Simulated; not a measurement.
# Se4Cr2Cu2S, a composed functional: a self-consistent calculation at fixed positions

Program: an electronic-structure code (development build), plane waves with its own PAW datasets. The cell is a crystal's, with a point defect. It was generated, and needn't be a real material.

## Input

Lengths are in Å, energies in eV and positions fractional. Keys for the starting density, mixing and convergence are left out.

```yaml
crystal:
  lattice:
    - [5.767547, 3.174812, -0.044825]
    - [-2.081291, 3.449818, -0.092307]
    - [-1.960059, 1.032071, 6.595325]
  atoms:
    - { symbol: Se, position: [0.007104, 0.005386, 0.995479] }
    - { symbol: Se, position: [0.497884, 0.502866, 0.999014] }
    - { symbol: Se, position: [0.065816, 0.809077, 0.388078] }
    - { symbol: Se, position: [0.567342, 0.292851, 0.39113] }
    - { symbol: Cr, position: [0.369675, 0.893098, 0.222344] }
    - { symbol: Cr, position: [0.876684, 0.383046, 0.226344] }
    - { symbol: Cu, position: [0.126901, 0.610663, 0.786846] }
    - { symbol: Cu, position: [0.63223, 0.104807, 0.782619] }
    - { symbol: S, position: [0.087758, 0.237634, 0.557725] }
kpoints:
  mp_grid: { grid: [3, 5, 3], shift: [0.0, 0.0, 0.5] }
magnetization:
  spin_polarized: false
scf:
  occupations: { method: fermi_dirac }
  lower_state_search: "off"
hamiltonian:
  pseudopotentials: { kind: paw }
  xc: { exchange: rpw86, correlation: lda }
basis:
  ecutwfc: 420
```

## Result

- Free energy: -43315.8665 eV per cell, -4812.8741 eV per atom (its zero depends on the PAW datasets)
- Energy extrapolated to zero smearing: -43315.6889 eV per cell
- Valence electrons: 136
- k-points at the start of the run: 23
- Spin: not polarised

Electrons near each atom are the smooth valence density's integral over a sphere (radii in Å: Se 1.40, Cr 1.40, Cu 1.40, S 1.32). The spheres may overlap, only waves up to 11 Å⁻¹ are summed, and the values aren't ionic charges.

| Atom | Electrons |
|---|---|
| Se 1 | 15.15 |
| Se 2 | 15.11 |
| Se 3 | 15.44 |
| Se 4 | 15.17 |
| Cr 5 | 13.29 |
| Cr 6 | 13.40 |
| Cu 7 | 18.40 |
| Cu 8 | 18.21 |
| S 9 | 5.58 |

Long-wave Fourier components of the smooth valence density, as its integral over the cell times exp(-iG·r), in electrons:

| h k l | d, Å | Re | Im |
|---|---|---|---|
| 0 0 1 | 6.628 | 13.8 | -6.52 |
| 1 0 0 | 6.474 | 5.05 | -3.30 |
| 1 0 -1 | 5.107 | -3.25 | -0.67 |
| 1 0 1 | 4.268 | -2.78 | 1.76 |
| 0 1 0 | 3.901 | 2.32 | -4.48 |
| 0 1 1 | 3.799 | -0.81 | 3.75 |
| 1 -1 -1 | 3.422 | 35.7 | 23.5 |
| 1 1 0 | 3.351 | 33.6 | 23.7 |
| 1 -1 0 | 3.332 | -27.3 | -18.0 |
| 0 0 2 | 3.314 | -16.9 | 28.1 |
| 2 0 0 | 3.237 | 37.2 | -30.5 |
| 1 0 -2 | 3.189 | 1.99 | -1.83 |
| 1 1 1 | 3.148 | -25.2 | -18.6 |
| 2 0 -1 | 3.137 | -29.2 | 21.0 |

This state isn't known to be the ground state.
